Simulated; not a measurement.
# Sr2F12Pb2, PBE: a self-consistent calculation at fixed positions

Program: an electronic-structure code (development build), plane waves with its own PAW datasets. The cell is strained, with displaced atoms. It was generated, and needn't be a real material.

## Input

Lengths are in Å, energies in eV and positions fractional. Keys for the starting density, mixing and convergence are left out.

```yaml
crystal:
  lattice:
    - [5.201875, 0.118077, 0.037047]
    - [0.118077, 5.159369, -0.076472]
    - [0.063711, -0.131514, 8.549499]
  atoms:
    - { symbol: Sr, position: [0.005226, 0.040957, 0.059598] }
    - { symbol: Sr, position: [0.978899, 0.026896, 0.498847] }
    - { symbol: F, position: [0.211243, 0.207765, 0.253586] }
    - { symbol: F, position: [0.784791, 0.15233, 0.768835] }
    - { symbol: F, position: [0.801524, 0.769496, 0.227686] }
    - { symbol: F, position: [0.160378, 0.774727, 0.744826] }
    - { symbol: F, position: [0.8289, 0.838493, 0.752319] }
    - { symbol: F, position: [0.180345, 0.776756, 0.243288] }
    - { symbol: F, position: [0.182679, 0.205198, 0.731164] }
    - { symbol: F, position: [0.798646, 0.187727, 0.239311] }
    - { symbol: F, position: [0.993815, 0.452712, 0.506477] }
    - { symbol: F, position: [0.526716, 0.994201, 0.046287] }
    - { symbol: F, position: [0.467179, 0.577061, 0.993012] }
    - { symbol: F, position: [0.547429, 0.454252, 0.492804] }
    - { symbol: Pb, position: [0.55249, 0.47836, 0.242754] }
    - { symbol: Pb, position: [0.504915, 0.462415, 0.76565] }
kpoints:
  mp_grid: { grid: [4, 4, 2], shift: [0.0, 0.0, 0.0] }
magnetization:
  spin_polarized: false
scf:
  occupations: { method: fermi_dirac }
  lower_state_search: "off"
hamiltonian:
  pseudopotentials: { kind: paw }
  xc: pbe
basis:
  ecutwfc: 420
```

## Result

- Free energy: -40598.2854 eV per cell, -2537.3928 eV per atom (its zero depends on the PAW datasets)
- Energy extrapolated to zero smearing: -40598.2286 eV per cell
- Valence electrons: 132
- k-points at the start of the run: 20
- Spin: not polarised

Electrons near each atom are the smooth valence density's integral over a sphere (radii in Å: Sr 1.40, F 0.96, Pb 1.40). The spheres may overlap, only waves up to 11 Å⁻¹ are summed, and the values aren't ionic charges.

| Atom | Electrons |
|---|---|
| Sr 1 | 8.42 |
| Sr 2 | 8.09 |
| F 3 | 6.72 |
| F 4 | 6.70 |
| F 5 | 6.74 |
| F 6 | 6.61 |
| F 7 | 6.63 |
| F 8 | 6.68 |
| F 9 | 6.69 |
| F 10 | 6.88 |
| F 11 | 6.69 |
| F 12 | 6.67 |
| F 13 | 6.72 |
| F 14 | 6.68 |
| Pb 15 | 12.13 |
| Pb 16 | 11.99 |

Long-wave Fourier components of the smooth valence density, as its integral over the cell times exp(-iG·r), in electrons:

| h k l | d, Å | Re | Im |
|---|---|---|---|
| 0 0 1 | 8.546 | 2.31 | -5.07 |
| 1 0 0 | 5.197 | 0.08 | 6.89 |
| 0 1 0 | 5.154 | -2.62 | -6.62 |
| 0 1 -1 | 4.474 | 11.2 | 7.64 |
| 1 0 1 | 4.472 | -11.6 | 0.74 |
| 1 0 -1 | 4.410 | -17.1 | -1.66 |
| 0 1 1 | 4.354 | 12.1 | 6.35 |
| 0 0 2 | 4.273 | -33.3 | -9.29 |
| 1 1 0 | 3.747 | 33.3 | 2.93 |
| 1 -1 0 | 3.578 | 30.2 | 0.77 |
| 1 1 -1 | 3.445 | 8.75 | -0.47 |
| 1 1 1 | 3.417 | -6.08 | 2.96 |
| 0 1 -2 | 3.340 | -1.28 | 7.76 |
| 1 -1 1 | 3.339 | -3.54 | 7.16 |

This state isn't known to be the ground state.
